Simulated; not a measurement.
# Si2, r2SCAN: a self-consistent calculation at fixed positions

Program: an electronic-structure code (development build), plane waves with its own PAW datasets. The system is an isolated atom, molecule or cluster in a periodic box.

## Input

Lengths are in Å, energies in eV and positions fractional. Keys for the starting density, mixing and convergence are left out.

```yaml
crystal:
  lattice:
    - [10.810969, 0.0, 0.0]
    - [0.0, 10.810969, 0.0]
    - [0.0, 0.0, 10.810969]
  atoms:
    - { symbol: Si, position: [0.5, 0.5, 0.366729411], spin: 1.0 }
    - { symbol: Si, position: [0.5, 0.5, 0.633270589], spin: 1.0 }
kpoints:
  mp_grid: { grid: [1, 1, 1], shift: [0.0, 0.0, 0.0] }
magnetization:
  spin_polarized: true
scf:
  occupations: { method: fermi_dirac }
hamiltonian:
  pseudopotentials: { kind: paw }
  xc: r2scan
basis:
  ecutwfc: 500
```

## Result

- Free energy: -1270.9365 eV per cell, -635.4682 eV per atom (its zero depends on the PAW datasets)
- Energy extrapolated to zero smearing: -1270.9316 eV per cell
- Valence electrons: 8
- k-points at the start of the run: 1
- Spin: collinear
- Total spin moment of the cell: about 2.0 μB

Electrons near each atom are the smooth valence density's integral over a sphere (radii in Å: Si 1.40). The spheres may overlap, only waves up to 11 Å⁻¹ are summed, and the values aren't ionic charges. The spin moments are the program's own, from other spheres that don't overlap.

| Atom | Electrons | Spin moment, μB |
|---|---|---|
| Si 1 | 2.58 | 0.43 |
| Si 2 | 2.58 | 0.43 |

Long-wave Fourier components of the smooth valence density, as its integral over the cell times exp(-iG·r), in electrons:

| h k l | d, Å | Re | Im |
|---|---|---|---|
| 0 0 1 | 10.811 | -4.76 | 0.00 |
| 0 1 0 | 10.811 | -7.19 | 0.00 |
| 1 0 0 | 10.811 | -7.19 | 0.00 |
| 0 1 1 | 7.644 | 4.28 | 0.00 |
| 0 1 -1 | 7.644 | 4.28 | 0.00 |
| 1 0 1 | 7.644 | 4.28 | 0.00 |
| 1 0 -1 | 7.644 | 4.28 | 0.00 |
| 1 1 0 | 7.644 | 6.48 | 0.00 |
| 1 -1 0 | 7.644 | 6.48 | 0.00 |
| 1 1 1 | 6.242 | -3.85 | 0.00 |
| 1 1 -1 | 6.242 | -3.85 | 0.00 |
| 1 -1 1 | 6.242 | -3.85 | 0.00 |
| 1 -1 -1 | 6.242 | -3.85 | 0.00 |
| 0 0 2 | 5.405 | -0.40 | 0.00 |

This state isn't known to be the ground state.
